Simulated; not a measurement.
# Fe2Si4Tm4, a composed functional: a self-consistent calculation at fixed positions

Program: an electronic-structure code (development build), plane waves with its own PAW datasets. The cell is a known structure type with other elements put in, then strained and with its atoms displaced. It was generated, and needn't be a real material.

## Input

Lengths are in Å, energies in eV and positions fractional. Keys for the starting density, mixing and convergence are left out.

```yaml
crystal:
  lattice:
    - [-0.045619, 4.1526, 0.016758]
    - [5.156915, -2.133891, 0.007335]
    - [-0.524081, 2.046344, -8.73258]
  atoms:
    - { symbol: Fe, position: [0.245084, 0.910347, 0.376036] }
    - { symbol: Fe, position: [0.742331, 0.106507, 0.627924] }
    - { symbol: Si, position: [0.372289, 0.277963, 0.561576] }
    - { symbol: Si, position: [0.657114, 0.739817, 0.429125] }
    - { symbol: Si, position: [0.514258, 0.863151, 0.87529] }
    - { symbol: Si, position: [0.506111, 0.117472, 0.136216] }
    - { symbol: Tm, position: [0.976507, 0.671045, 0.680127] }
    - { symbol: Tm, position: [0.012577, 0.328587, 0.332126] }
    - { symbol: Tm, position: [0.177008, 0.262784, 0.894213] }
    - { symbol: Tm, position: [0.844457, 0.731422, 0.096857] }
kpoints:
  mp_grid: { grid: [5, 4, 2], shift: [0.5, 0.0, 0.5] }
magnetization:
  spin_polarized: false
scf:
  occupations: { method: fermi_dirac }
  lower_state_search: "off"
hamiltonian:
  pseudopotentials: { kind: paw }
  xc: { exchange: slater, correlation: lyp }
basis:
  ecutwfc: 420
```

## Result

- Free energy: -61539.1093 eV per cell, -6153.9109 eV per atom (its zero depends on the PAW datasets)
- Energy extrapolated to zero smearing: -61538.3093 eV per cell
- Valence electrons: 140
- k-points at the start of the run: 20
- Spin: not polarised

Electrons near each atom are the smooth valence density's integral over a sphere (radii in Å: Fe 1.40, Si 1.40, Tm 1.40). The spheres may overlap, only waves up to 11 Å⁻¹ are summed, and the values aren't ionic charges.

| Atom | Electrons |
|---|---|
| Fe 1 | 16.01 |
| Fe 2 | 15.89 |
| Si 3 | 3.58 |
| Si 4 | 3.59 |
| Si 5 | 3.44 |
| Si 6 | 3.43 |
| Tm 7 | 21.00 |
| Tm 8 | 21.01 |
| Tm 9 | 20.95 |
| Tm 10 | 20.97 |

Long-wave Fourier components of the smooth valence density, as its integral over the cell times exp(-iG·r), in electrons:

| h k l | d, Å | Re | Im |
|---|---|---|---|
| 0 0 1 | 8.739 | -8.20 | 1.66 |
| 0 1 0 | 5.124 | 3.63 | -1.05 |
| 0 1 -1 | 4.542 | -11.1 | 3.47 |
| 0 0 2 | 4.370 | -8.35 | 2.52 |
| 0 1 1 | 4.308 | -4.14 | 1.90 |
| 1 -1 1 | 3.799 | 36.2 | -0.52 |
| 1 -1 0 | 3.774 | 1.05 | -4.11 |
| 1 0 0 | 3.754 | 46.8 | 0.46 |
| 1 0 1 | 3.707 | -4.77 | -1.64 |
| 0 1 -2 | 3.429 | -30.0 | -0.27 |
| 1 -1 2 | 3.252 | -10.2 | 2.83 |
| 1 0 -1 | 3.238 | 0.74 | 0.37 |
| 0 1 2 | 3.230 | 44.3 | 0.91 |
| 1 -1 -1 | 3.206 | 32.3 | -2.59 |

This state isn't known to be the ground state.
